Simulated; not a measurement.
# YbHg, PBE: a self-consistent calculation at fixed positions

Program: an electronic-structure code (development build), plane waves with its own PAW datasets. The cell is a known structure type with other elements put in, then strained and with its atoms displaced. It was generated, and needn't be a real material.

## Input

Lengths are in Å, energies in eV and positions fractional. Keys for the starting density, mixing and convergence are left out.

```yaml
crystal:
  lattice:
    - [3.565779, -0.085314, -0.00246]
    - [-0.085314, 3.56579, 0.005693]
    - [-0.00246, 0.005693, 3.607998]
  atoms:
    - { symbol: Yb, position: [0.005562, 0.02608, 0.943431] }
    - { symbol: Hg, position: [0.506426, 0.484853, 0.493335] }
kpoints:
  mp_grid: { grid: [5, 5, 5], shift: [0.0, 0.0, 0.0] }
magnetization:
  spin_polarized: false
scf:
  occupations: { method: fermi_dirac }
hamiltonian:
  pseudopotentials: { kind: paw }
  xc: pbe
basis:
  ecutwfc: 420
```

## Result

- Free energy: -27609.3699 eV per cell, -13804.6850 eV per atom (its zero depends on the PAW datasets)
- Energy extrapolated to zero smearing: -27609.3237 eV per cell
- Valence electrons: 44
- k-points at the start of the run: 63
- Spin: not polarised

Electrons near each atom are the smooth valence density's integral over a sphere (radii in Å: Yb 1.40, Hg 1.40). The spheres may overlap, only waves up to 11 Å⁻¹ are summed, and the values aren't ionic charges.

| Atom | Electrons |
|---|---|
| Yb 1 | 22.12 |
| Hg 2 | 18.76 |

Long-wave Fourier components of the smooth valence density, as the integral over the cell of the density times exp(-iG·r), in electrons:

| h k l | d, Å | Re | Im |
|---|---|---|---|
| 0 0 1 | 3.608 | 2.67 | 5.72 |
| 0 1 0 | 3.563 | 3.62 | -4.31 |
| 1 0 0 | 3.563 | 3.80 | -0.06 |
| 1 -1 0 | 2.582 | 25.5 | 0.45 |
| 0 1 1 | 2.539 | 24.9 | 4.25 |
| 1 0 -1 | 2.537 | 24.2 | -6.46 |
| 1 0 1 | 2.534 | 24.5 | 4.64 |
| 0 1 -1 | 2.531 | 23.3 | -6.72 |
| 1 1 0 | 2.461 | 24.3 | -2.27 |
| 1 -1 -1 | 2.103 | 4.16 | -1.38 |
| 1 -1 1 | 2.096 | 2.94 | 6.64 |
| 1 1 1 | 2.034 | 4.22 | 1.14 |
| 1 1 -1 | 2.032 | 2.52 | -6.52 |
| 0 0 2 | 1.804 | 14.4 | 7.40 |

This state isn't known to be the ground state.
